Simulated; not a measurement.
# K4O6Pb4, PBE: a self-consistent calculation at fixed positions

Program: an electronic-structure code (development build), plane waves with its own PAW datasets. The cell is a slab in vacuum. It was generated, and needn't be a real material.

## Input

Lengths are in Å, energies in eV and positions fractional. Keys for the starting density, mixing and convergence are left out.

```yaml
crystal:
  lattice:
    - [7.448022, 0.0, 0.0]
    - [0.025468, -12.150621, 0.0]
    - [0.0, 0.0, 13.444877]
  atoms:
    - { symbol: K, position: [0.867966, 0.821762, 0.134367] }
    - { symbol: K, position: [0.894919, 0.325244, 0.079094] }
    - { symbol: K, position: [0.200638, 0.03575, 0.230635] }
    - { symbol: K, position: [0.165314, 0.540208, 0.230789] }
    - { symbol: O, position: [0.225797, 0.817782, 0.239971] }
    - { symbol: O, position: [0.851611, 0.598906, 0.061472] }
    - { symbol: O, position: [0.180551, 0.178623, 0.030616] }
    - { symbol: O, position: [0.571731, 0.957597, 0.13275] }
    - { symbol: O, position: [0.213295, 0.444528, 0.040674] }
    - { symbol: O, position: [0.141795, 0.916267, 0.012931] }
    - { symbol: Pb, position: [0.368942, 0.31361, 0.127499] }
    - { symbol: Pb, position: [0.708975, 0.070341, 0.234372] }
    - { symbol: Pb, position: [0.40171, 0.80412, 0.098747] }
    - { symbol: Pb, position: [0.725954, 0.578804, 0.232893] }
kpoints:
  mp_grid: { grid: [3, 2, 1], shift: [0.5, 0.5, 0.0] }
magnetization:
  spin_polarized: false
scf:
  occupations: { method: gaussian, width: 0.1095 }
  lower_state_search: "off"
hamiltonian:
  pseudopotentials: { kind: paw }
  xc: pbe
basis:
  ecutwfc: 420
```

## Result

- Free energy: -57167.9319 eV per cell, -4083.4237 eV per atom (its zero depends on the PAW datasets)
- Energy extrapolated to zero smearing: -57167.8424 eV per cell
- Valence electrons: 128
- k-points at the start of the run: 3
- Spin: not polarised

Electrons near each atom are the smooth valence density's integral over a sphere (radii in Å: K 1.40, O 0.95, Pb 1.40). The spheres may overlap, only waves up to 11 Å⁻¹ are summed, and the values aren't ionic charges.

| Atom | Electrons |
|---|---|
| K 1 | 7.85 |
| K 2 | 7.81 |
| K 3 | 7.82 |
| K 4 | 7.82 |
| O 5 | 5.42 |
| O 6 | 5.29 |
| O 7 | 5.28 |
| O 8 | 5.49 |
| O 9 | 5.37 |
| O 10 | 5.26 |
| Pb 11 | 11.89 |
| Pb 12 | 11.92 |
| Pb 13 | 11.86 |
| Pb 14 | 11.87 |

Long-wave Fourier components of the smooth valence density, as its integral over the cell times exp(-iG·r), in electrons:

| h k l | d, Å | Re | Im |
|---|---|---|---|
| 0 0 1 | 13.445 | 66.4 | -87.1 |
| 0 1 0 | 12.151 | 5.08 | 7.58 |
| 0 1 1 | 9.015 | 8.95 | -4.00 |
| 0 1 -1 | 9.015 | -7.35 | 5.07 |
| 1 0 0 | 7.448 | 1.30 | -10.3 |
| 0 0 2 | 6.722 | -17.5 | -62.5 |
| 1 0 1 | 6.515 | 3.37 | -8.82 |
| 1 0 -1 | 6.515 | 2.16 | -16.9 |
| 1 1 0 | 6.356 | -13.2 | -4.84 |
| 1 -1 0 | 6.344 | -1.98 | -3.28 |
| 0 2 0 | 6.075 | 7.57 | 7.98 |
| 0 1 2 | 5.882 | -2.05 | -8.86 |
| 0 1 -2 | 5.882 | -7.91 | -6.94 |
| 1 1 1 | 5.746 | -10.1 | 1.30 |

This state isn't known to be the ground state.
